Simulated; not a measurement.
# FeSc3C4, PBE with spin-orbit coupling: a self-consistent calculation at fixed positions

Program: an electronic-structure code (development build), plane waves with its own PAW datasets. The cell matches entry 4109720 of the Crystallography Open Database, at 1.043 times its volume per atom.

## Input

Lengths are in Å, energies in eV and positions fractional. Keys for the starting density, mixing and convergence are left out.

```yaml
crystal:
  lattice:
    - [0.0, 4.443816, 0.0]
    - [3.41658, 0.0, 0.0]
    - [1.70829, 2.221908, -6.133547]
  atoms:
    - { symbol: Fe, position: [0.0, 0.5, 0.0], spin: 4, spin_axis: [0.0, 1.0, 0.0] }
    - { symbol: Sc, position: [0.5, 0.0, 0.0] }
    - { symbol: Sc, position: [0.81111, 0.81111, 0.37778] }
    - { symbol: Sc, position: [0.18889, 0.18889, 0.62222] }
    - { symbol: C, position: [0.4598, 0.6252, 0.7496] }
    - { symbol: C, position: [0.7906, 0.6252, 0.7496] }
    - { symbol: C, position: [0.5402, 0.3748, 0.2504] }
    - { symbol: C, position: [0.2094, 0.3748, 0.2504] }
kpoints:
  mp_grid: { grid: [4, 6, 3], shift: [0.5, 0.5, 0.0] }
magnetization:
  noncollinear: true
  spin_orbit: true
scf:
  occupations: { method: methfessel_paxton, width: 0.2591 }
hamiltonian:
  pseudopotentials: { kind: paw_fr }
  xc: pbe
basis:
  ecutwfc: 420
```

## Result

- Free energy: -11895.4806 eV per cell, -1486.9351 eV per atom (its zero depends on the PAW datasets)
- Energy extrapolated to zero smearing: -11895.4838 eV per cell
- Valence electrons: 65
- k-points at the start of the run: 36
- Spin: spinor wavefunctions
- Total spin moment of the cell: about (0.0, 0.0, -0.9) μB

Electrons near each atom are the smooth valence density's integral over a sphere (radii in Å: Fe 1.40, Sc 1.40, C 1.06). The spheres may overlap, only waves up to 11 Å⁻¹ are summed, and the values aren't ionic charges. The spin moments are the program's own, under a smooth weight round each atom that overlaps its neighbours', so an atom can show some of a neighbour's spin and they needn't add up to the total.

| Atom | Electrons | Spin moment (x, y, z), μB |
|---|---|---|
| Fe 1 | 16.05 | 0.00, 0.01, -1.00 |
| Sc 2 | 9.90 | 0.00, 0.00, 0.02 |
| Sc 3 | 9.79 | 0.00, 0.00, 0.02 |
| Sc 4 | 9.79 | 0.00, 0.00, 0.02 |
| C 5 | 4.05 | 0.00, 0.00, -0.01 |
| C 6 | 4.05 | 0.00, 0.00, -0.01 |
| C 7 | 4.05 | 0.00, 0.00, -0.01 |
| C 8 | 4.05 | 0.00, 0.00, -0.01 |

Long-wave Fourier components of the smooth valence density, as its integral over the cell times exp(-iG·r), in electrons:

| h k l | d, Å | Re | Im |
|---|---|---|---|
| 0 0 1 | 6.133 | 10.5 | 0.00 |
| 1 0 0 | 4.178 | 7.04 | 0.00 |
| 1 0 1 | 4.178 | 7.04 | 0.00 |
| 0 1 0 | 3.291 | -7.34 | 0.00 |
| 0 1 1 | 3.291 | -7.34 | 0.00 |
| 0 0 2 | 3.067 | 8.93 | 0.00 |
| 1 0 2 | 3.009 | -3.20 | 0.00 |
| 1 0 -1 | 3.009 | -3.20 | 0.00 |
| 1 1 1 | 2.709 | -0.66 | 0.00 |
| 1 -1 0 | 2.709 | -0.66 | 0.00 |
| 0 1 2 | 2.622 | -9.24 | 0.00 |
| 0 1 -1 | 2.622 | -9.24 | 0.00 |
| 1 1 0 | 2.478 | -23.0 | 0.00 |
| 1 1 2 | 2.478 | -23.0 | 0.00 |

This state isn't known to be the ground state.
